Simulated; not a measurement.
# Rb2Cu2Sr2F6, a composed functional: a self-consistent calculation at fixed positions

Program: an electronic-structure code (development build), plane waves with its own PAW datasets. The cell is a known structure type with other elements put in, at an estimated volume. It was generated, and needn't be a real material.

## Input

Lengths are in Å, energies in eV and positions fractional. Keys for the starting density, mixing and convergence are left out.

```yaml
crystal:
  lattice:
    - [3.76933851, 0.0, 0.0]
    - [1.88466975, -6.83634383, 0.0]
    - [0.0, 0.0, -9.72563712]
  atoms:
    - { symbol: Rb, position: [0.7418, 0.5164, 0.75] }
    - { symbol: Rb, position: [0.2582, 0.4836, 0.25] }
    - { symbol: Cu, position: [0.46517, 0.06966, 0.75] }
    - { symbol: Cu, position: [0.53483, 0.93034, 0.25] }
    - { symbol: Sr, position: [0.0, 0.0, 0.0] }
    - { symbol: Sr, position: [0.0, 0.0, 0.5] }
    - { symbol: F, position: [0.05873, 0.88254, 0.75] }
    - { symbol: F, position: [0.94127, 0.11746, 0.25] }
    - { symbol: F, position: [0.37895, 0.2421, 0.94161] }
    - { symbol: F, position: [0.62105, 0.7579, 0.44161] }
    - { symbol: F, position: [0.62105, 0.7579, 0.05839] }
    - { symbol: F, position: [0.37895, 0.2421, 0.55839] }
kpoints:
  mp_grid: { grid: [5, 3, 2], shift: [0.5, 0.5, 0.0] }
magnetization:
  spin_polarized: false
scf:
  occupations: { method: fermi_dirac, width: 0.0225 }
  lower_state_search: "off"
hamiltonian:
  pseudopotentials: { kind: paw }
  xc: { exchange: rpbe, correlation: none }
basis:
  ecutwfc: 420
```

## Result

- Free energy: -31455.3852 eV per cell, -2621.2821 eV per atom (its zero depends on the PAW datasets)
- Energy extrapolated to zero smearing: -31455.3820 eV per cell
- Valence electrons: 118
- k-points at the start of the run: 16
- Spin: not polarised

Electrons near each atom are the smooth valence density's integral over a sphere (radii in Å: Rb 1.40, Cu 1.40, Sr 1.40, F 0.96). The spheres may overlap, only waves up to 11 Å⁻¹ are summed, and the values aren't ionic charges.

| Atom | Electrons |
|---|---|
| Rb 1 | 7.43 |
| Rb 2 | 7.43 |
| Cu 3 | 18.35 |
| Cu 4 | 18.35 |
| Sr 5 | 8.04 |
| Sr 6 | 8.04 |
| F 7 | 6.67 |
| F 8 | 6.67 |
| F 9 | 6.67 |
| F 10 | 6.67 |
| F 11 | 6.67 |
| F 12 | 6.67 |

Long-wave Fourier components of the smooth valence density, as its integral over the cell times exp(-iG·r), in electrons:

| h k l | d, Å | Re | Im |
|---|---|---|---|
| 0 1 0 | 6.836 | 45.5 | 0.00 |
| 0 1 1 | 5.593 | 14.0 | 0.00 |
| 0 1 -1 | 5.593 | -14.0 | 0.00 |
| 0 0 2 | 4.863 | -26.4 | 0.00 |
| 0 1 2 | 3.963 | -14.5 | 0.00 |
| 0 1 -2 | 3.963 | -14.5 | 0.00 |
| 1 0 0 | 3.634 | -26.3 | 0.00 |
| 1 1 0 | 3.634 | -26.3 | 0.00 |
| 0 2 0 | 3.418 | 17.5 | 0.00 |
| 1 0 1 | 3.404 | 7.00 | 0.00 |
| 1 0 -1 | 3.404 | -7.00 | 0.00 |
| 1 1 1 | 3.404 | -7.01 | 0.00 |
| 1 1 -1 | 3.404 | 7.01 | 0.00 |
| 0 2 1 | 3.225 | 14.4 | 0.00 |

This state isn't known to be the ground state.
